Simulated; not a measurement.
# KAg2PS4, HSE06: a self-consistent calculation at fixed positions

Program: an electronic-structure code (development build), plane waves with its own PAW datasets. The cell matches entry 1509658 of the Crystallography Open Database, at 0.973 times its volume per atom.

## Input

Lengths are in Å, energies in eV and positions fractional. Keys for the starting density, mixing and convergence are left out.

```yaml
crystal:
  lattice:
    - [-3.293462, 3.293462, 4.047672]
    - [3.293462, -3.293462, 4.047672]
    - [3.293462, 3.293462, -4.047672]
  atoms:
    - { symbol: K, position: [0.5, 0.5, 0.0] }
    - { symbol: Ag, position: [0.75, 0.25, 0.5] }
    - { symbol: Ag, position: [0.25, 0.75, 0.5] }
    - { symbol: P, position: [0.0, 0.0, 0.0] }
    - { symbol: S, position: [0.32111, 0.32111, 0.36262] }
    - { symbol: S, position: [0.67889, 0.04151, 0.0] }
    - { symbol: S, position: [0.95849, 0.95849, 0.63738] }
    - { symbol: S, position: [0.04151, 0.67889, 0.0] }
kpoints:
  mp_grid: { grid: [2, 2, 3], shift: [0, 0, 0] }
magnetization:
  spin_polarized: false
scf:
  occupations: { method: fermi_dirac, width: 0.049 }
hamiltonian:
  pseudopotentials: { kind: paw }
  xc: hse06
basis:
  ecutwfc: 420
```

## Result

The hybrid ran on the mesh above. Its free energy and density were then corrected to a 4×4×4 mesh, by adding the change that a PBE run showed between the two meshes.

- Free energy: -21097.0853 eV per cell, -2637.1357 eV per atom (its zero depends on the PAW datasets)
- Valence electrons: 76
- k-points at the start of the run: 6
- Spin: not polarised

Electrons near each atom are the smooth valence density's integral over a sphere (radii in Å: K 1.40, Ag 1.40, P 1.39, S 1.32). The spheres may overlap, only waves up to 11 Å⁻¹ are summed, and the values aren't ionic charges.

| Atom | Electrons |
|---|---|
| K 1 | 7.84 |
| Ag 2 | 18.04 |
| Ag 3 | 18.04 |
| P 4 | 5.66 |
| S 5 | 5.54 |
| S 6 | 5.54 |
| S 7 | 5.54 |
| S 8 | 5.54 |

Long-wave Fourier components of the smooth valence density, as its integral over the cell times exp(-iG·r), in electrons:

| h k l | d, Å | Re | Im |
|---|---|---|---|
| 0 1 0 | 5.109 | 1.15 | 0.00 |
| 0 1 -1 | 5.109 | 1.15 | 0.00 |
| 1 0 0 | 5.109 | 1.15 | 0.00 |
| 1 0 -1 | 5.109 | 1.15 | 0.00 |
| 0 0 1 | 4.658 | -18.8 | 0.00 |
| 1 -1 0 | 4.658 | -18.8 | 0.00 |
| 1 1 -1 | 4.048 | -23.8 | 0.00 |
| 1 -1 1 | 3.293 | 26.5 | 0.00 |
| 1 -1 -1 | 3.293 | 26.5 | 0.00 |
| 0 2 -1 | 3.055 | 32.1 | -8.79 |
| 1 1 0 | 3.055 | 32.1 | 8.79 |
| 1 1 -2 | 3.055 | 32.1 | 8.79 |
| 2 0 -1 | 3.055 | 32.1 | -8.79 |
| 0 1 1 | 2.768 | -4.93 | 4.95 |

This state isn't known to be the ground state.
